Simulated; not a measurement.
# KNbO3, PBE: a self-consistent calculation at fixed positions

Program: an electronic-structure code (development build), plane waves with its own PAW datasets. The cell is a known structure type with other elements put in, at an estimated volume. It was generated, and needn't be a real material.

## Input

Lengths are in Å, energies in eV and positions fractional. Keys for the starting density, mixing and convergence are left out.

```yaml
crystal:
  lattice:
    - [4.05350101, 0.0, 0.0]
    - [0.0, 4.05350101, 0.0]
    - [0.0, 0.0, 4.05350101]
  atoms:
    - { symbol: K, position: [0.5, 0.5, 0.5] }
    - { symbol: Nb, position: [0.0, 0.0, 0.0] }
    - { symbol: O, position: [0.0, 0.0, 0.5] }
    - { symbol: O, position: [0.5, 0.0, 0.0] }
    - { symbol: O, position: [0.0, 0.5, 0.0] }
kpoints:
  mp_grid: { grid: [5, 5, 5], shift: [0.5, 0.5, 0.5] }
magnetization:
  spin_polarized: false
scf:
  occupations: { method: cold, width: 0.0828 }
  lower_state_search: "off"
hamiltonian:
  pseudopotentials: { kind: paw }
  xc: pbe
basis:
  ecutwfc: 420
```

## Result

- Free energy: -7797.5182 eV per cell, -1559.5036 eV per atom (its zero depends on the PAW datasets)
- Energy extrapolated to zero smearing: -7797.5182 eV per cell
- Valence electrons: 40
- k-points at the start of the run: 10
- Spin: not polarised

Electrons near each atom are the smooth valence density's integral over a sphere (radii in Å: K 1.40, Nb 1.40, O 0.95). The spheres may overlap, only waves up to 11 Å⁻¹ are summed, and the values aren't ionic charges.

| Atom | Electrons |
|---|---|
| K 1 | 7.92 |
| Nb 2 | 11.72 |
| O 3 | 5.72 |
| O 4 | 5.72 |
| O 5 | 5.72 |

Long-wave Fourier components of the smooth valence density, as its integral over the cell times exp(-iG·r), in electrons:

| h k l | d, Å | Re | Im |
|---|---|---|---|
| 0 0 1 | 4.053 | 7.40 | 0.00 |
| 0 1 0 | 4.053 | 7.40 | 0.00 |
| 1 0 0 | 4.053 | 7.40 | 0.00 |
| 0 1 1 | 2.866 | 6.72 | 0.00 |
| 0 1 -1 | 2.866 | 6.72 | 0.00 |
| 1 0 1 | 2.866 | 6.72 | 0.00 |
| 1 0 -1 | 2.866 | 6.72 | 0.00 |
| 1 1 0 | 2.866 | 6.72 | 0.00 |
| 1 -1 0 | 2.866 | 6.72 | 0.00 |
| 1 1 1 | 2.340 | -9.97 | 0.00 |
| 1 1 -1 | 2.340 | -9.97 | 0.00 |
| 1 -1 1 | 2.340 | -9.97 | 0.00 |
| 1 -1 -1 | 2.340 | -9.97 | 0.00 |
| 0 0 2 | 2.027 | 16.1 | 0.00 |

This state isn't known to be the ground state.
